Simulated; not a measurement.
# Na5SCoO2, PBE0: a self-consistent calculation at fixed positions

Program: an electronic-structure code (development build), plane waves with its own PAW datasets. The cell is strained, with displaced atoms. It was generated, and needn't be a real material.

## Input

Lengths are in Å, energies in eV and positions fractional. Keys for the starting density, mixing and convergence are left out.

```yaml
crystal:
  lattice:
    - [4.902266, 0.043296, -0.069146]
    - [0.043296, 4.620716, -0.193418]
    - [-0.121149, -0.338881, 8.034558]
  atoms:
    - { symbol: Na, position: [0.010783, 0.031122, 0.480918] }
    - { symbol: S, position: [0.506207, 0.498132, 0.508483] }
    - { symbol: Na, position: [0.000463, 0.503642, 0.248355] }
    - { symbol: Na, position: [0.466054, 0.004648, 0.243204] }
    - { symbol: Na, position: [0.96775, 0.521596, 0.763131] }
    - { symbol: Na, position: [0.536605, 0.995633, 0.732959] }
    - { symbol: Co, position: [0.988578, 0.984478, 0.002547] }
    - { symbol: O, position: [0.977568, 0.038282, 0.227552] }
    - { symbol: O, position: [0.988563, 0.031564, 0.772951] }
kpoints:
  mp_grid: { grid: [2, 3, 2], shift: [0, 0, 0] }
magnetization:
  spin_polarized: false
scf:
  occupations: { method: fermi_dirac, width: 0.0516 }
hamiltonian:
  pseudopotentials: { kind: paw }
  xc: pbe0
basis:
  ecutwfc: 420
```

## Result

The hybrid ran on the mesh above. Its free energy and density were then corrected to a 4×4×3 mesh, by adding the change that a PBE run showed between the two meshes.

- Free energy: -14598.1202 eV per cell, -1622.0134 eV per atom (its zero depends on the PAW datasets)
- Valence electrons: 80
- k-points at the start of the run: 8
- Spin: not polarised

Electrons near each atom are the smooth valence density's integral over a sphere (radii in Å: Na 1.40, S 1.32, Co 1.39, O 0.95). The spheres may overlap, only waves up to 11 Å⁻¹ are summed, and the values aren't ionic charges.

| Atom | Electrons |
|---|---|
| Na 1 | 8.47 |
| S 2 | 5.23 |
| Na 3 | 8.37 |
| Na 4 | 8.26 |
| Na 5 | 8.36 |
| Na 6 | 8.33 |
| Co 7 | 16.95 |
| O 8 | 5.70 |
| O 9 | 5.64 |

Long-wave Fourier components of the smooth valence density, as its integral over the cell times exp(-iG·r), in electrons:

| h k l | d, Å | Re | Im |
|---|---|---|---|
| 0 0 1 | 8.011 | 4.10 | -0.99 |
| 1 0 0 | 4.900 | 29.4 | 3.63 |
| 0 1 0 | 4.608 | 28.6 | -1.32 |
| 1 0 -1 | 4.233 | 18.4 | 2.83 |
| 0 1 -1 | 4.147 | 13.2 | 3.85 |
| 1 0 1 | 4.129 | 9.29 | 0.01 |
| 0 0 2 | 4.005 | -14.0 | -0.22 |
| 0 1 1 | 3.857 | 9.39 | 1.40 |
| 1 1 0 | 3.385 | 5.02 | -0.94 |
| 1 -1 0 | 3.330 | 5.66 | 1.19 |
| 1 1 -1 | 3.212 | 6.22 | 4.42 |
| 0 1 -2 | 3.156 | 7.33 | 2.41 |
| 1 0 -2 | 3.145 | 6.98 | -6.23 |
| 1 -1 1 | 3.121 | 3.74 | -1.34 |

This state isn't known to be the ground state.
